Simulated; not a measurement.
# O2LiCr, a composed functional: a self-consistent calculation at fixed positions

Program: an electronic-structure code (development build), plane waves with its own PAW datasets. The cell matches entry 1532839 of the Crystallography Open Database, at 0.990 times its volume per atom.

## Input

Lengths are in Å, energies in eV and positions fractional. Keys for the starting density, mixing and convergence are left out.

```yaml
crystal:
  lattice:
    - [2.891095, 0.0, 0.0]
    - [-1.445547, 2.503762, 0.0]
    - [0.0, -1.669171, 4.793946]
  atoms:
    - { symbol: O, position: [0.2416, 0.4832, 0.7248], spin: 0.0 }
    - { symbol: O, position: [0.7584, 0.5168, 0.2752], spin: 0.0 }
    - { symbol: Li, position: [0.0, 0.0, 0.0], spin: 0.0 }
    - { symbol: Cr, position: [0.5, 0.0, 0.5], spin: 3.0 }
kpoints:
  mp_grid: { grid: [4, 5, 2], shift: [0, 0, 0] }
magnetization:
  spin_polarized: true
scf:
  occupations: { method: fermi_dirac, width: 0.0273 }
hamiltonian:
  pseudopotentials: { kind: paw }
  xc:
    exchange: pbe
    correlation: pbe
    exx: { coeff: 0.413, omega: 0.29 }
basis:
  ecutwfc: 420
```

## Result

The hybrid ran on the mesh above. Its free energy and density were then corrected to a 7×7×4 mesh, by adding the change that a PBE run showed between the two meshes.

- Free energy: -4719.9870 eV per cell, -1179.9968 eV per atom (its zero depends on the PAW datasets)
- Valence electrons: 29
- Spin: collinear
- Total spin moment of the cell: about 3.0 μB

Electrons near each atom are the smooth valence density's integral over a sphere (radii in Å: O 0.95, Li 1.40, Cr 1.40). The spheres may overlap, only waves up to 11 Å⁻¹ are summed, and the values aren't ionic charges. The spin moments are the program's own, from other spheres that don't overlap.

| Atom | Electrons | Spin moment, μB |
|---|---|---|
| O 1 | 5.84 | 0.03 |
| O 2 | 5.84 | 0.03 |
| Li 3 | 3.32 | 0.00 |
| Cr 4 | 14.18 | 2.49 |

Long-wave Fourier components of the smooth valence density, as its integral over the cell times exp(-iG·r), in electrons:

| h k l | d, Å | Re | Im |
|---|---|---|---|
| 0 0 1 | 4.794 | -10.9 | 0.00 |
| 0 1 -1 | 2.467 | -5.94 | 0.00 |
| 1 -1 0 | 2.467 | -5.94 | 0.00 |
| 1 0 0 | 2.467 | -5.94 | 0.00 |
| 0 0 2 | 2.397 | 2.32 | 0.00 |
| 0 1 0 | 2.365 | 1.95 | 0.00 |
| 1 0 -1 | 2.365 | 1.95 | 0.00 |
| 1 -1 1 | 2.365 | 1.95 | 0.00 |
| 0 1 -2 | 2.055 | 14.5 | 0.00 |
| 1 0 1 | 2.055 | 14.5 | 0.00 |
| 1 -1 -1 | 2.055 | 14.5 | 0.00 |
| 1 0 -2 | 1.889 | -3.30 | 0.00 |
| 1 -1 2 | 1.889 | -3.30 | 0.00 |
| 0 1 1 | 1.889 | -3.30 | 0.00 |

This state isn't known to be the ground state.
